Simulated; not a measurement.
# YGe2Rh2, PBE: a self-consistent calculation at fixed positions

Program: an electronic-structure code (development build), plane waves with its own PAW datasets. The cell is strained, with displaced atoms. It was generated, and needn't be a real material.

## Input

Lengths are in Å, energies in eV and positions fractional. Keys for the starting density, mixing and convergence are left out.

```yaml
crystal:
  lattice:
    - [0.028226, 4.270405, 0.027292]
    - [4.105059, 0.028226, -0.000908]
    - [2.067773, 2.115368, -5.275545]
  atoms:
    - { symbol: "Y", position: [0.952406, 0.044601, 0.965964] }
    - { symbol: Ge, position: [0.389089, 0.340968, 0.241898] }
    - { symbol: Ge, position: [0.622662, 0.650836, 0.778577] }
    - { symbol: Rh, position: [0.692205, 0.291445, 0.47057] }
    - { symbol: Rh, position: [0.290942, 0.712515, 0.533642] }
kpoints:
  mp_grid: { grid: [5, 5, 4], shift: [0.0, 0.0, 0.0] }
magnetization:
  spin_polarized: false
scf:
  occupations: { method: fermi_dirac, width: 0.0462 }
hamiltonian:
  pseudopotentials: { kind: paw }
  xc: pbe
basis:
  ecutwfc: 420
```

## Result

- Free energy: -25246.6764 eV per cell, -5049.3353 eV per atom (its zero depends on the PAW datasets)
- Energy extrapolated to zero smearing: -25246.6633 eV per cell
- Valence electrons: 73
- k-points at the start of the run: 51
- Spin: not polarised

Electrons near each atom are the smooth valence density's integral over a sphere (radii in Å: Y 1.40, Ge 1.40, Rh 1.40). The spheres may overlap, only waves up to 11 Å⁻¹ are summed, and the values aren't ionic charges.

| Atom | Electrons |
|---|---|
| Y 1 | 8.81 |
| Ge 2 | 13.48 |
| Ge 3 | 13.32 |
| Rh 4 | 16.52 |
| Rh 5 | 16.47 |

Long-wave Fourier components of the smooth valence density, as its integral over the cell times exp(-iG·r), in electrons:

| h k l | d, Å | Re | Im |
|---|---|---|---|
| 0 0 1 | 5.288 | -17.6 | 1.97 |
| 1 0 0 | 3.977 | -17.8 | 2.25 |
| 1 0 1 | 3.942 | 2.01 | 5.56 |
| 0 1 1 | 3.827 | -11.5 | 0.26 |
| 0 1 0 | 3.826 | -12.1 | -2.08 |
| 1 1 1 | 2.979 | 3.01 | -0.81 |
| 1 -1 0 | 2.939 | 4.92 | 0.43 |
| 1 0 -1 | 2.736 | 17.4 | 0.85 |
| 1 0 2 | 2.702 | 0.86 | 1.02 |
| 0 1 2 | 2.675 | 13.8 | -0.12 |
| 0 1 -1 | 2.674 | 25.9 | -0.91 |
| 0 0 2 | 2.644 | 4.17 | 3.67 |
| 1 1 0 | 2.605 | 20.6 | 0.90 |
| 1 1 2 | 2.586 | 26.8 | 1.23 |

This state isn't known to be the ground state.
